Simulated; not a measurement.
# C3Cu2, LDA with spin-orbit coupling: a self-consistent calculation at fixed positions

Program: an electronic-structure code (development build), plane waves with its own PAW datasets. The cell is a known structure type with other elements put in, at an estimated volume. It was generated, and needn't be a real material.

## Input

Lengths are in Å, energies in eV and positions fractional. Keys for the starting density, mixing and convergence are left out.

```yaml
crystal:
  lattice:
    - [1.684072, 2.916895, 0.0]
    - [-1.684072, 2.916895, 0.0]
    - [0.0, 0.0, 4.065266]
  atoms:
    - { symbol: C, position: [0.0, 0.0, 0.0] }
    - { symbol: C, position: [0.3333, 0.3334, 0.641] }
    - { symbol: C, position: [0.6667, 0.6666, 0.359] }
    - { symbol: Cu, position: [0.3333, 0.3334, 0.135], spin: 1, spin_axis: [0.0, 0.0, 1.0] }
    - { symbol: Cu, position: [0.6667, 0.6666, 0.865], spin: 1, spin_axis: [0.0, 0.0, 1.0] }
kpoints:
  mp_grid: { grid: [6, 6, 5], shift: [0.0, 0.0, 0.5] }
magnetization:
  noncollinear: true
  spin_orbit: true
scf:
  occupations: { method: fermi_dirac }
hamiltonian:
  pseudopotentials: { kind: paw_fr }
  xc: lda
basis:
  ecutwfc: 420
```

## Result

- Free energy: -13828.2023 eV per cell, -2765.6405 eV per atom (its zero depends on the PAW datasets)
- Energy extrapolated to zero smearing: -13828.1606 eV per cell
- Valence electrons: 50
- k-points at the start of the run: 55
- Spin: spinor wavefunctions, with every site's spin moment under 0.01 μB

Electrons near each atom are the smooth valence density's integral over a sphere (radii in Å: C 1.06, Cu 1.40). The spheres may overlap, only waves up to 11 Å⁻¹ are summed, and the values aren't ionic charges.

| Atom | Electrons |
|---|---|
| C 1 | 3.80 |
| C 2 | 3.57 |
| C 3 | 3.57 |
| Cu 4 | 20.25 |
| Cu 5 | 20.25 |

Long-wave Fourier components of the smooth valence density, as its integral over the cell times exp(-iG·r), in electrons:

| h k l | d, Å | Re | Im |
|---|---|---|---|
| 0 0 1 | 4.065 | 20.6 | 0.00 |
| 0 1 0 | 2.917 | -14.3 | 0.00 |
| 1 0 0 | 2.917 | -14.2 | 0.00 |
| 1 1 0 | 2.917 | -14.2 | 0.00 |
| 0 1 1 | 2.370 | -20.2 | 0.00 |
| 0 1 -1 | 2.370 | 8.62 | 0.00 |
| 1 1 1 | 2.370 | 8.63 | 0.00 |
| 1 1 -1 | 2.370 | -20.2 | 0.00 |
| 1 0 1 | 2.370 | -20.2 | 0.00 |
| 1 0 -1 | 2.370 | 8.63 | 0.00 |
| 0 0 2 | 2.033 | -2.10 | 0.00 |
| 1 2 0 | 1.684 | 21.4 | 0.00 |
| 1 -1 0 | 1.684 | 21.4 | 0.00 |
| 2 1 0 | 1.684 | 21.4 | 0.00 |

This state isn't known to be the ground state.
